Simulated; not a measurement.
# O8Cu2Cr4, PBE: a self-consistent calculation at fixed positions

Program: an electronic-structure code (development build), plane waves with its own PAW datasets. The cell matches entry 2310653 of the Crystallography Open Database, at 1.007 times its volume per atom.

## Input

Lengths are in Å, energies in eV and positions fractional. Keys for the starting density, mixing and convergence are left out.

```yaml
crystal:
  lattice:
    - [-3.027028, 3.027028, 3.899052]
    - [3.027028, -3.027028, 3.899052]
    - [3.027028, 3.027028, -3.899052]
  atoms:
    - { symbol: O, position: [0.148, 0.4, 0.308] }
    - { symbol: O, position: [0.6, 0.908, 0.748] }
    - { symbol: O, position: [0.092, 0.84, 0.692] }
    - { symbol: O, position: [0.16, 0.852, 0.252] }
    - { symbol: O, position: [0.602, 0.41, 0.752] }
    - { symbol: O, position: [0.15, 0.398, 0.808] }
    - { symbol: O, position: [0.658, 0.85, 0.248] }
    - { symbol: O, position: [0.59, 0.342, 0.192] }
    - { symbol: Cu, position: [0.0, 0.0, 0.0] }
    - { symbol: Cu, position: [0.75, 0.25, 0.5] }
    - { symbol: Cr, position: [0.375, 0.65, 0.775] }
    - { symbol: Cr, position: [0.35, 0.125, 0.725] }
    - { symbol: Cr, position: [0.875, 0.6, 0.225] }
    - { symbol: Cr, position: [0.4, 0.625, 0.275] }
kpoints:
  mp_grid: { grid: [4, 4, 4], shift: [0.0, 0.0, 0.0] }
magnetization:
  spin_polarized: false
scf:
  occupations: { method: fermi_dirac }
  lower_state_search: "off"
hamiltonian:
  pseudopotentials: { kind: paw }
  xc: pbe
basis:
  ecutwfc: 420
```

## Result

- Free energy: -31299.0699 eV per cell, -2235.6478 eV per atom (its zero depends on the PAW datasets)
- Energy extrapolated to zero smearing: -31298.7564 eV per cell
- Valence electrons: 142
- k-points at the start of the run: 13
- Spin: not polarised

Electrons near each atom are the smooth valence density's integral over a sphere (radii in Å: O 0.95, Cu 1.40, Cr 1.40). The spheres may overlap, only waves up to 11 Å⁻¹ are summed, and the values aren't ionic charges.

| Atom | Electrons |
|---|---|
| O 1 | 5.69 |
| O 2 | 5.69 |
| O 3 | 5.69 |
| O 4 | 5.69 |
| O 5 | 5.69 |
| O 6 | 5.69 |
| O 7 | 5.69 |
| O 8 | 5.69 |
| Cu 9 | 19.07 |
| Cu 10 | 19.07 |
| Cr 11 | 13.98 |
| Cr 12 | 13.98 |
| Cr 13 | 13.98 |
| Cr 14 | 13.98 |

Long-wave Fourier components of the smooth valence density, as its integral over the cell times exp(-iG·r), in electrons:

| h k l | d, Å | Re | Im |
|---|---|---|---|
| 0 1 0 | 4.782 | -1.70 | 1.70 |
| 0 1 -1 | 4.782 | -1.70 | -1.70 |
| 1 0 0 | 4.782 | -1.70 | -1.70 |
| 1 0 -1 | 4.782 | -1.70 | 1.70 |
| 1 -1 1 | 3.027 | 28.4 | 0.00 |
| 1 -1 -1 | 3.027 | 28.4 | 0.00 |
| 0 2 -1 | 2.883 | 28.0 | -0.35 |
| 1 1 0 | 2.883 | 28.0 | 0.35 |
| 1 1 -2 | 2.883 | 28.0 | 0.35 |
| 2 0 -1 | 2.883 | 28.0 | -0.35 |
| 1 -2 0 | 2.558 | 25.5 | -19.9 |
| 1 -2 1 | 2.558 | 19.9 | 25.5 |
| 2 -1 0 | 2.558 | 19.9 | -25.5 |
| 0 1 1 | 2.558 | 19.9 | 25.5 |

This state isn't known to be the ground state.
